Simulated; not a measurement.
# Sn2O2, r2SCANh: a self-consistent calculation at fixed positions

Program: an electronic-structure code (development build), plane waves with its own PAW datasets. The cell is a known structure type with other elements put in, then strained and with its atoms displaced. It was generated, and needn't be a real material.

## Input

Lengths are in Å, energies in eV and positions fractional. Keys for the starting density, mixing and convergence are left out.

```yaml
crystal:
  lattice:
    - [3.788225, -0.00284, -0.018999]
    - [-0.00284, 3.834512, 0.004484]
    - [-0.024036, 0.005673, 4.828249]
  atoms:
    - { symbol: Sn, position: [0.263157, 0.226164, 0.23249] }
    - { symbol: Sn, position: [0.678313, 0.824886, 0.714254] }
    - { symbol: O, position: [0.74076, 0.240995, 0.045067] }
    - { symbol: O, position: [0.253661, 0.778476, 0.969957] }
kpoints:
  mp_grid: { grid: [3, 3, 3], shift: [0, 0, 0] }
magnetization:
  spin_polarized: false
scf:
  occupations: { method: fermi_dirac }
hamiltonian:
  pseudopotentials: { kind: paw }
  xc: r2scanh
basis:
  ecutwfc: 500
```

## Result

The hybrid ran on the mesh above. Its free energy and density were then corrected to a 5×5×4 mesh, by adding the change that an r2SCAN run showed between the two meshes.

- Free energy: -13213.3717 eV per cell, -3303.3429 eV per atom (its zero depends on the PAW datasets)
- Valence electrons: 40
- k-points at the start of the run: 14
- Spin: not polarised

Electrons near each atom are the smooth valence density's integral over a sphere (radii in Å: Sn 1.40, O 0.95). The spheres may overlap, only waves up to 11 Å⁻¹ are summed, and the values aren't ionic charges.

| Atom | Electrons |
|---|---|
| Sn 1 | 12.31 |
| Sn 2 | 12.15 |
| O 3 | 5.74 |
| O 4 | 5.73 |

Long-wave Fourier components of the smooth valence density, as its integral over the cell times exp(-iG·r), in electrons:

| h k l | d, Å | Re | Im |
|---|---|---|---|
| 0 0 1 | 4.828 | 9.18 | -0.75 |
| 0 1 0 | 3.834 | 6.99 | -1.01 |
| 1 0 0 | 3.788 | -5.33 | -0.91 |
| 0 1 1 | 3.006 | -16.8 | 0.04 |
| 0 1 -1 | 2.999 | 17.4 | -4.84 |
| 1 0 -1 | 2.995 | 13.3 | 0.11 |
| 1 0 1 | 2.966 | -12.5 | -5.18 |
| 1 -1 0 | 2.697 | 3.38 | 3.51 |
| 1 1 0 | 2.693 | -6.52 | -0.70 |
| 0 0 2 | 2.414 | -5.40 | -4.91 |
| 1 -1 -1 | 2.363 | -1.24 | 0.21 |
| 1 1 -1 | 2.357 | 8.37 | -0.23 |
| 1 1 1 | 2.346 | 7.74 | -0.62 |
| 1 -1 1 | 2.346 | -13.8 | -3.99 |

This state isn't known to be the ground state.
